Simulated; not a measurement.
# W2O4, PBE +U with spin-orbit coupling: a self-consistent calculation at fixed positions

Program: an electronic-structure code (development build), plane waves with its own PAW datasets. The cell is a known structure type with other elements put in, at an estimated volume. It was generated, and needn't be a real material.

## Input

Lengths are in Å, energies in eV and positions fractional. Keys for the starting density, mixing and convergence are left out.

```yaml
crystal:
  lattice:
    - [4.79127566, 0.0, 0.0]
    - [0.0, 4.79127566, 0.0]
    - [0.0, 0.0, 3.14955309]
  atoms:
    - { symbol: W, position: [0.0, 0.0, 0.0] }
    - { symbol: W, position: [0.5, 0.5, 0.5] }
    - { symbol: O, position: [0.304, 0.304, 0.0] }
    - { symbol: O, position: [0.696, 0.696, 0.0] }
    - { symbol: O, position: [0.804, 0.196, 0.5] }
    - { symbol: O, position: [0.196, 0.804, 0.5] }
kpoints:
  mp_grid: { grid: [4, 4, 6], shift: [0.5, 0.5, 0.0] }
magnetization:
  noncollinear: true
  spin_orbit: true
scf:
  occupations: { method: fermi_dirac, width: 0.022 }
hamiltonian:
  pseudopotentials: { kind: paw_fr }
  xc: pbe
  hubbard:
    projectors: all-electron-ortho-atomic
    sites: [{ species: W, l: d, u: 3.52, j: 0.77 }]
basis:
  ecutwfc: 420
```

## Result

- Free energy: -23082.4615 eV per cell, -3847.0769 eV per atom (its zero depends on the PAW datasets)
- Energy extrapolated to zero smearing: -23082.4587 eV per cell
- Valence electrons: 52
- k-points at the start of the run: 12
- Spin: spinor wavefunctions, with every site's spin moment under 0.01 μB

Electrons near each atom are the smooth valence density's integral over a sphere (radii in Å: W 1.40, O 0.95). The spheres may overlap, only waves up to 11 Å⁻¹ are summed, and the values aren't ionic charges.

| Atom | Electrons |
|---|---|
| W 1 | 12.64 |
| W 2 | 12.64 |
| O 3 | 5.77 |
| O 4 | 5.77 |
| O 5 | 5.77 |
| O 6 | 5.77 |

Eigenvalues of the Hubbard occupation matrices (spin and orbital together):

- W 1 5d: 0.19 0.19 0.30 0.30 0.32 0.32 0.42 0.42 0.79 0.79
- W 2 5d: 0.19 0.19 0.30 0.30 0.32 0.32 0.42 0.42 0.79 0.79

Long-wave Fourier components of the smooth valence density, as its integral over the cell times exp(-iG·r), in electrons:

| h k l | d, Å | Re | Im |
|---|---|---|---|
| 1 1 0 | 3.388 | 18.3 | 0.00 |
| 1 -1 0 | 3.388 | 18.3 | 0.00 |
| 0 1 1 | 2.632 | 6.95 | 0.00 |
| 0 1 -1 | 2.632 | 6.95 | 0.00 |
| 1 0 1 | 2.632 | 6.95 | 0.00 |
| 1 0 -1 | 2.632 | 6.95 | 0.00 |
| 0 2 0 | 2.396 | -0.73 | 0.00 |
| 2 0 0 | 2.396 | -0.73 | 0.00 |
| 1 1 1 | 2.307 | -12.8 | 0.00 |
| 1 1 -1 | 2.307 | -12.8 | 0.00 |
| 1 -1 1 | 2.307 | 12.8 | 0.00 |
| 1 -1 -1 | 2.307 | 12.8 | 0.00 |
| 1 2 0 | 2.143 | 7.90 | 0.00 |
| 1 -2 0 | 2.143 | -7.90 | 0.00 |

A later search on this cell and these settings reached a lower state, so the state above isn't the ground state.
